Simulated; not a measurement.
# Cu2K2O4, LDA: a self-consistent calculation at fixed positions

Program: an electronic-structure code (development build), plane waves with its own PAW datasets. The cell matches entry 1530993 of the Crystallography Open Database, at 1.012 times its volume per atom.

## Input

Lengths are in Å, energies in eV and positions fractional. Keys for the starting density, mixing and convergence are left out.

```yaml
crystal:
  lattice:
    - [2.19597901, 5.87217334, 0.0]
    - [2.19597901, -5.87217334, 0.0]
    - [0.0, 0.0, -5.43799692]
  atoms:
    - { symbol: Cu, position: [0.0059, 0.9941, 0.75] }
    - { symbol: Cu, position: [0.9941, 0.0059, 0.25] }
    - { symbol: K, position: [0.3005, 0.6995, 0.75] }
    - { symbol: K, position: [0.6995, 0.3005, 0.25] }
    - { symbol: O, position: [0.1049, 0.8951, 0.0] }
    - { symbol: O, position: [0.8951, 0.1049, 0.5] }
    - { symbol: O, position: [0.8951, 0.1049, 0.0] }
    - { symbol: O, position: [0.1049, 0.8951, 0.5] }
kpoints:
  mp_grid: { grid: [5, 5, 4], shift: [0.5, 0.5, 0.5] }
magnetization:
  spin_polarized: false
scf:
  occupations: { method: fermi_dirac, width: 0.096 }
  lower_state_search: "off"
hamiltonian:
  pseudopotentials: { kind: paw }
  xc: lda
basis:
  ecutwfc: 420
```

## Result

- Free energy: -18322.9225 eV per cell, -2290.3653 eV per atom (its zero depends on the PAW datasets)
- Energy extrapolated to zero smearing: -18322.9180 eV per cell
- Valence electrons: 80
- k-points at the start of the run: 18
- Spin: not polarised

Electrons near each atom are the smooth valence density's integral over a sphere (radii in Å: Cu 1.40, K 1.40, O 0.95). The spheres may overlap, only waves up to 11 Å⁻¹ are summed, and the values aren't ionic charges.

| Atom | Electrons |
|---|---|
| Cu 1 | 19.87 |
| Cu 2 | 19.87 |
| K 3 | 7.85 |
| K 4 | 7.85 |
| O 5 | 5.59 |
| O 6 | 5.59 |
| O 7 | 5.59 |
| O 8 | 5.59 |

Long-wave Fourier components of the smooth valence density, as its integral over the cell times exp(-iG·r), in electrons:

| h k l | d, Å | Re | Im |
|---|---|---|---|
| 1 -1 0 | 5.872 | 28.4 | 0.00 |
| 0 1 0 | 4.114 | 44.6 | 0.00 |
| 1 0 0 | 4.114 | 44.6 | 0.00 |
| 1 -1 1 | 3.990 | -5.05 | 0.00 |
| 1 -1 -1 | 3.990 | 5.05 | 0.00 |
| 0 1 1 | 3.281 | -11.5 | 0.00 |
| 0 1 -1 | 3.281 | 11.5 | 0.00 |
| 1 0 1 | 3.281 | 11.5 | 0.00 |
| 1 0 -1 | 3.281 | -11.5 | 0.00 |
| 2 -2 0 | 2.936 | 15.5 | 0.00 |
| 1 -2 0 | 2.922 | 29.2 | 0.00 |
| 2 -1 0 | 2.922 | 29.2 | 0.00 |
| 0 0 2 | 2.719 | -19.9 | 0.00 |
| 2 -2 1 | 2.584 | 12.3 | 0.00 |

This state isn't known to be the ground state.
